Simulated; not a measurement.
# VO3Co, PBE: a self-consistent calculation at fixed positions

Program: an electronic-structure code (development build), plane waves with its own PAW datasets. The cell is a known structure type with other elements put in, at an estimated volume. It was generated, and needn't be a real material.

## Input

Lengths are in Å, energies in eV and positions fractional. Keys for the starting density, mixing and convergence are left out.

```yaml
crystal:
  lattice:
    - [3.356672, 0.0, 0.0]
    - [0.0, 3.356672, 0.0]
    - [0.0, 0.0, 3.356672]
  atoms:
    - { symbol: V, position: [0.0, 0.0, 0.0] }
    - { symbol: O, position: [0.0, 0.5, 0.5] }
    - { symbol: O, position: [0.5, 0.0, 0.5] }
    - { symbol: O, position: [0.5, 0.5, 0.0] }
    - { symbol: Co, position: [0.5, 0.5, 0.5] }
kpoints:
  mp_grid: { grid: [5, 5, 5], shift: [0.0, 0.0, 0.0] }
magnetization:
  spin_polarized: false
scf:
  occupations: { method: fermi_dirac }
  lower_state_search: "off"
hamiltonian:
  pseudopotentials: { kind: paw }
  xc: pbe
basis:
  ecutwfc: 420
```

## Result

- Free energy: -9734.5597 eV per cell, -1946.9119 eV per atom (its zero depends on the PAW datasets)
- Energy extrapolated to zero smearing: -9734.4807 eV per cell
- Valence electrons: 48
- k-points at the start of the run: 10
- Spin: not polarised

Electrons near each atom are the smooth valence density's integral over a sphere (radii in Å: V 1.40, O 0.95, Co 1.39). The spheres may overlap, only waves up to 11 Å⁻¹ are summed, and the values aren't ionic charges.

| Atom | Electrons |
|---|---|
| V 1 | 11.96 |
| O 2 | 5.99 |
| O 3 | 5.99 |
| O 4 | 5.99 |
| Co 5 | 21.61 |

Long-wave Fourier components of the smooth valence density, as the integral over the cell of the density times exp(-iG·r), in electrons:

| h k l | d, Å | Re | Im |
|---|---|---|---|
| 0 0 1 | 3.357 | -8.97 | 0.00 |
| 0 1 0 | 3.357 | -8.97 | 0.00 |
| 1 0 0 | 3.357 | -8.97 | 0.00 |
| 0 1 1 | 2.373 | 14.0 | 0.00 |
| 0 1 -1 | 2.373 | 14.0 | 0.00 |
| 1 0 1 | 2.373 | 14.0 | 0.00 |
| 1 0 -1 | 2.373 | 14.0 | 0.00 |
| 1 1 0 | 2.373 | 14.0 | 0.00 |
| 1 -1 0 | 2.373 | 14.0 | 0.00 |
| 1 1 1 | 1.938 | 4.94 | 0.00 |
| 1 1 -1 | 1.938 | 4.94 | 0.00 |
| 1 -1 1 | 1.938 | 4.94 | 0.00 |
| 1 -1 -1 | 1.938 | 4.94 | 0.00 |
| 0 0 2 | 1.678 | 19.6 | 0.00 |

This state isn't known to be the ground state. Spin polarisation was switched off, and a magnetic state may lie much lower.
